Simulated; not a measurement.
# Si2Y, PBE: a self-consistent calculation at fixed positions

Program: an electronic-structure code (development build), plane waves with its own PAW datasets. The cell is strained, with displaced atoms. It was generated, and needn't be a real material.

## Input

Lengths are in Å, energies in eV and positions fractional. Keys for the starting density, mixing and convergence are left out.

```yaml
crystal:
  lattice:
    - [3.830001, 0.118088, 0.022017]
    - [-1.812733, 3.307725, 0.031878]
    - [0.023676, 0.053251, 4.217107]
  atoms:
    - { symbol: Si, position: [0.335658, 0.653425, 0.507875] }
    - { symbol: Si, position: [0.680992, 0.362412, 0.508654] }
    - { symbol: "Y", position: [0.013784, 0.017837, 0.030194] }
kpoints:
  mp_grid: { grid: [5, 5, 4], shift: [0.5, 0.5, 0.0] }
magnetization:
  spin_polarized: false
scf:
  occupations: { method: fermi_dirac }
  lower_state_search: "off"
hamiltonian:
  pseudopotentials: { kind: paw }
  xc: pbe
basis:
  ecutwfc: 420
```

## Result

- Free energy: -5121.2703 eV per cell, -1707.0901 eV per atom (its zero depends on the PAW datasets)
- Energy extrapolated to zero smearing: -5121.2412 eV per cell
- Valence electrons: 19
- k-points at the start of the run: 51
- Spin: not polarised

Electrons near each atom are the smooth valence density's integral over a sphere (radii in Å: Si 1.40, Y 1.40). The spheres may overlap, only waves up to 11 Å⁻¹ are summed, and the values aren't ionic charges.

| Atom | Electrons |
|---|---|
| Si 1 | 3.94 |
| Si 2 | 3.94 |
| Y 3 | 8.98 |

Long-wave Fourier components of the smooth valence density, as its integral over the cell times exp(-iG·r), in electrons:

| h k l | d, Å | Re | Im |
|---|---|---|---|
| 0 0 1 | 4.216 | 2.83 | -1.16 |
| 1 0 0 | 3.415 | 4.60 | -0.45 |
| 0 1 0 | 3.361 | 4.07 | -0.58 |
| 1 -1 0 | 3.240 | 4.61 | 0.15 |
| 1 0 1 | 2.682 | 5.10 | -1.33 |
| 0 1 1 | 2.661 | 5.24 | -1.44 |
| 1 0 -1 | 2.626 | 5.04 | 0.46 |
| 0 1 -1 | 2.597 | 5.16 | 0.34 |
| 1 -1 -1 | 2.573 | 4.66 | 0.94 |
| 1 -1 1 | 2.565 | 4.67 | -0.72 |
| 0 0 2 | 2.108 | 3.14 | -1.15 |
| 1 1 0 | 1.987 | 2.79 | -0.56 |
| 2 -1 0 | 1.912 | 2.42 | -0.15 |
| 1 -2 0 | 1.884 | 2.27 | 0.33 |

This state isn't known to be the ground state.
